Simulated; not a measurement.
# Fe2Ga2, PBEsol +U: a self-consistent calculation at fixed positions

Program: an electronic-structure code (development build), plane waves with its own PAW datasets. The cell is a known structure type with other elements put in, then strained and with its atoms displaced. It was generated, and needn't be a real material.

## Input

Lengths are in Å, energies in eV and positions fractional. Keys for the starting density, mixing and convergence are left out.

```yaml
crystal:
  lattice:
    - [3.348428, -0.04164, 0.027063]
    - [-1.710275, 2.888017, -0.055984]
    - [0.041415, -0.075017, 5.054916]
  atoms:
    - { symbol: Fe, position: [0.003199, 0.007776, 0.992918], spin: 4.0 }
    - { symbol: Fe, position: [0.002022, 0.992235, 0.496434], spin: 4.0 }
    - { symbol: Ga, position: [0.349569, 0.671142, 0.251937] }
    - { symbol: Ga, position: [0.661334, 0.330427, 0.746336] }
kpoints:
  mp_grid: { grid: [6, 6, 4], shift: [0.0, 0.5, 0.0] }
magnetization:
  spin_polarized: true
  magnetic_field: -5.53
scf:
  occupations: { method: fermi_dirac }
hamiltonian:
  pseudopotentials: { kind: paw }
  xc: pbesol
  hubbard:
    projectors: all-electron-ortho-atomic
    sites: [{ species: Fe, l: d, u_eff: 2.89 }]
basis:
  ecutwfc: 420
```

## Result

- Free energy: -16378.0388 eV per cell, -4094.5097 eV per atom (its zero depends on the PAW datasets)
- Energy extrapolated to zero smearing: -16378.0030 eV per cell
- Valence electrons: 58
- k-points at the start of the run: 72
- Spin: collinear
- Total spin moment of the cell: about -4.2 μB

Electrons near each atom are the smooth valence density's integral over a sphere (radii in Å: Fe 1.40, Ga 1.40). The spheres may overlap, only waves up to 11 Å⁻¹ are summed, and the values aren't ionic charges. The spin moments are the program's own, from other spheres that don't overlap.

| Atom | Electrons | Spin moment, μB |
|---|---|---|
| Fe 1 | 16.29 | -2.14 |
| Fe 2 | 16.34 | -2.08 |
| Ga 3 | 12.87 | 0.05 |
| Ga 4 | 12.89 | 0.06 |

Long-wave Fourier components of the smooth valence density, as its integral over the cell times exp(-iG·r), in electrons:

| h k l | d, Å | Re | Im |
|---|---|---|---|
| 0 0 1 | 5.053 | -0.41 | 0.31 |
| 1 -1 0 | 2.922 | 14.4 | -0.13 |
| 0 1 0 | 2.866 | 13.8 | 0.04 |
| 1 0 0 | 2.860 | 12.5 | -0.03 |
| 1 -1 1 | 2.562 | 14.8 | 0.81 |
| 0 0 2 | 2.526 | 3.92 | 1.19 |
| 0 1 -1 | 2.525 | -14.3 | -1.09 |
| 1 -1 -1 | 2.499 | -14.3 | 1.19 |
| 1 0 -1 | 2.490 | 13.6 | -0.84 |
| 1 0 1 | 2.488 | -13.3 | 0.54 |
| 0 1 1 | 2.462 | 14.3 | -0.76 |
| 1 -1 2 | 1.939 | 21.9 | 0.71 |
| 0 1 -2 | 1.923 | 22.8 | -1.18 |
| 1 0 -2 | 1.895 | 22.7 | -1.63 |

This state isn't known to be the ground state.
